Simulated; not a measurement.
# FeO3Ba, r2SCAN: a self-consistent calculation at fixed positions

Program: an electronic-structure code (development build), plane waves with its own PAW datasets. The cell is strained, with displaced atoms. It was generated, and needn't be a real material.

## Input

Lengths are in Å, energies in eV and positions fractional. Keys for the starting density, mixing and convergence are left out.

```yaml
crystal:
  lattice:
    - [4.036266, 0.034677, 0.026141]
    - [0.034677, 4.166466, 0.130473]
    - [0.026141, 0.130473, 4.094809]
  atoms:
    - { symbol: Fe, position: [0.472427, 0.499511, 0.492308] }
    - { symbol: O, position: [0.491067, 0.534295, 0.008261] }
    - { symbol: O, position: [0.004647, 0.513629, 0.516902] }
    - { symbol: O, position: [0.504815, 0.989388, 0.503124] }
    - { symbol: Ba, position: [0.006504, 0.003418, 0.989366] }
kpoints:
  mp_grid: { grid: [5, 4, 5], shift: [0.0, 0.0, 0.5] }
magnetization:
  spin_polarized: true
scf:
  occupations: { method: fermi_dirac }
hamiltonian:
  pseudopotentials: { kind: paw }
  xc: r2scan
basis:
  ecutwfc: 500
```

## Result

- Free energy: -12158.7323 eV per cell, -2431.7465 eV per atom (its zero depends on the PAW datasets)
- Energy extrapolated to zero smearing: -12158.7140 eV per cell
- Valence electrons: 44
- k-points at the start of the run: 51
- Spin: collinear
- Total spin moment of the cell: about 4.0 μB

Electrons near each atom are the smooth valence density's integral over a sphere (radii in Å: Fe 1.40, O 0.95, Ba 1.40). The spheres may overlap, only waves up to 11 Å⁻¹ are summed, and the values aren't ionic charges. The spin moments are the program's own, from other spheres that don't overlap.

| Atom | Electrons | Spin moment, μB |
|---|---|---|
| Fe 1 | 15.65 | 3.32 |
| O 2 | 5.61 | 0.10 |
| O 3 | 5.63 | 0.16 |
| O 4 | 5.60 | 0.07 |
| Ba 5 | 7.38 | 0.01 |

Long-wave Fourier components of the smooth valence density, as its integral over the cell times exp(-iG·r), in electrons:

| h k l | d, Å | Re | Im |
|---|---|---|---|
| 0 1 0 | 4.160 | -12.5 | 1.77 |
| 0 0 1 | 4.088 | -12.6 | 0.11 |
| 1 0 0 | 4.036 | -12.4 | -2.72 |
| 0 1 1 | 3.012 | 10.1 | 0.87 |
| 1 1 0 | 2.920 | 9.55 | 1.39 |
| 1 0 1 | 2.890 | 9.43 | 2.88 |
| 1 -1 0 | 2.873 | 9.31 | 3.16 |
| 1 0 -1 | 2.855 | 9.48 | 0.17 |
| 0 1 -1 | 2.828 | 9.50 | -0.35 |
| 1 1 1 | 2.438 | 3.84 | -3.79 |
| 1 -1 -1 | 2.390 | 3.36 | 0.15 |
| 1 1 -1 | 2.319 | 3.25 | -1.66 |
| 1 -1 1 | 2.313 | 3.28 | -1.81 |
| 0 2 0 | 2.080 | 18.9 | -1.42 |

This state isn't known to be the ground state.
